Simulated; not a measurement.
# LaSbH2Rb2Zr2, r2SCAN: a self-consistent calculation at fixed positions

Program: an electronic-structure code (development build), plane waves with its own PAW datasets. The cell is a stack of two films. It was generated, and needn't be a real material.

## Input

Lengths are in Å, energies in eV and positions fractional. Keys for the starting density, mixing and convergence are left out.

```yaml
crystal:
  lattice:
    - [6.793014, 0.000716, -0.059915]
    - [0.000522, 4.879991, -0.035803]
    - [-0.067859, -0.055638, 7.552462]
  atoms:
    - { symbol: La, position: [0.091994, 0.726157, 0.136239] }
    - { symbol: Sb, position: [0.602327, 0.72003, 0.140722] }
    - { symbol: H, position: [0.013939, 0.957612, 0.457146] }
    - { symbol: H, position: [0.990776, 0.447036, 0.797211] }
    - { symbol: Rb, position: [0.371878, 0.944267, 0.662655] }
    - { symbol: Rb, position: [0.641632, 0.451264, 0.593816] }
    - { symbol: Zr, position: [0.850176, 0.951453, 0.850518] }
    - { symbol: Zr, position: [0.160856, 0.442387, 0.430219] }
kpoints:
  mp_grid: { grid: [3, 4, 3], shift: [0.5, 0.5, 0.0] }
magnetization:
  spin_polarized: false
scf:
  occupations: { method: gaussian, width: 0.0187 }
  lower_state_search: "off"
hamiltonian:
  pseudopotentials: { kind: paw }
  xc: r2scan
basis:
  ecutwfc: 500
```

## Result

- Free energy: -27735.0556 eV per cell, -3466.8819 eV per atom (its zero depends on the PAW datasets)
- Energy extrapolated to zero smearing: -27735.0549 eV per cell
- Valence electrons: 70
- k-points at the start of the run: 18
- Spin: not polarised

Electrons near each atom are the smooth valence density's integral over a sphere (radii in Å: La 1.40, Sb 1.40, H 0.66, Rb 1.40, Zr 1.40). The spheres may overlap, only waves up to 11 Å⁻¹ are summed, and the values aren't ionic charges.

| Atom | Electrons |
|---|---|
| La 1 | 8.40 |
| Sb 2 | 13.04 |
| H 3 | 0.56 |
| H 4 | 0.56 |
| Rb 5 | 7.54 |
| Rb 6 | 7.54 |
| Zr 7 | 9.93 |
| Zr 8 | 10.04 |

Long-wave Fourier components of the smooth valence density, as its integral over the cell times exp(-iG·r), in electrons:

| h k l | d, Å | Re | Im |
|---|---|---|---|
| 0 0 1 | 7.551 | 0.43 | -2.16 |
| 1 0 0 | 6.792 | 0.15 | 3.26 |
| 1 0 -1 | 5.095 | 7.12 | 12.1 |
| 1 0 1 | 5.006 | -3.53 | 11.1 |
| 0 1 0 | 4.880 | -3.28 | 18.7 |
| 0 1 -1 | 4.126 | 0.49 | 2.79 |
| 0 1 1 | 4.071 | 19.3 | 26.8 |
| 1 1 0 | 3.963 | -3.68 | -0.53 |
| 1 -1 0 | 3.963 | 5.87 | 7.46 |
| 0 0 2 | 3.776 | -0.81 | -11.8 |
| 1 1 -1 | 3.542 | 2.73 | -3.89 |
| 1 -1 1 | 3.511 | 13.0 | 1.59 |
| 1 -1 -1 | 3.507 | 0.96 | 4.93 |
| 1 1 1 | 3.477 | 0.19 | 7.23 |

This state isn't known to be the ground state.
